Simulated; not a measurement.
# Ce2In6, r2SCAN: a self-consistent calculation at fixed positions

Program: an electronic-structure code (development build), plane waves with its own PAW datasets. The cell is strained, with displaced atoms. It was generated, and needn't be a real material.

## Input

Lengths are in Å, energies in eV and positions fractional. Keys for the starting density, mixing and convergence are left out.

```yaml
crystal:
  lattice:
    - [9.159318, -0.007349, 0.020477]
    - [-0.003674, 4.540644, 0.051542]
    - [0.010239, 0.051542, 4.557299]
  atoms:
    - { symbol: Ce, position: [0.994445, 0.049092, 0.996584] }
    - { symbol: Ce, position: [0.509257, 0.007495, 0.987886] }
    - { symbol: In, position: [0.99337, 0.51385, 0.526207] }
    - { symbol: In, position: [0.516308, 0.506065, 0.484098] }
    - { symbol: In, position: [0.262788, 0.033508, 0.482102] }
    - { symbol: In, position: [0.751827, 0.937197, 0.508558] }
    - { symbol: In, position: [0.248082, 0.517998, 0.978795] }
    - { symbol: In, position: [0.75508, 0.500299, 0.056074] }
kpoints:
  mp_grid: { grid: [2, 4, 4], shift: [0.5, 0.5, 0.0] }
magnetization:
  spin_polarized: false
scf:
  occupations: { method: fermi_dirac }
  lower_state_search: standard
hamiltonian:
  pseudopotentials: { kind: paw }
  xc: r2scan
basis:
  ecutwfc: 500
```

## Result

- Free energy: -46853.5794 eV per cell, -5856.6974 eV per atom (its zero depends on the PAW datasets)
- Energy extrapolated to zero smearing: -46853.3997 eV per cell
- Valence electrons: 102
- k-points at the start of the run: 16
- Spin: not polarised

Electrons near each atom are the smooth valence density's integral over a sphere (radii in Å: Ce 1.40, In 1.40). The spheres may overlap, only waves up to 11 Å⁻¹ are summed, and the values aren't ionic charges.

| Atom | Electrons |
|---|---|
| Ce 1 | 9.42 |
| Ce 2 | 9.41 |
| In 3 | 11.58 |
| In 4 | 11.57 |
| In 5 | 11.50 |
| In 6 | 11.62 |
| In 7 | 11.51 |
| In 8 | 11.63 |

Long-wave Fourier components of the smooth valence density, as its integral over the cell times exp(-iG·r), in electrons:

| h k l | d, Å | Re | Im |
|---|---|---|---|
| 1 0 0 | 9.159 | -0.24 | 2.78 |
| 2 0 0 | 4.580 | -4.82 | 0.68 |
| 0 0 1 | 4.556 | -5.11 | -1.29 |
| 0 1 0 | 4.540 | -5.94 | 1.43 |
| 1 0 1 | 4.087 | 4.03 | 0.85 |
| 1 0 -1 | 4.072 | -1.81 | -3.38 |
| 1 -1 0 | 4.070 | 3.10 | -0.13 |
| 1 1 0 | 4.065 | -5.87 | -2.38 |
| 0 1 1 | 3.253 | -5.53 | -2.09 |
| 2 0 1 | 3.237 | -5.28 | 2.77 |
| 2 -1 0 | 3.227 | -5.63 | 4.97 |
| 2 0 -1 | 3.223 | -5.51 | -3.61 |
| 2 1 0 | 3.221 | -5.03 | -1.29 |
| 0 1 -1 | 3.180 | -4.65 | -4.41 |

This state isn't known to be the ground state.
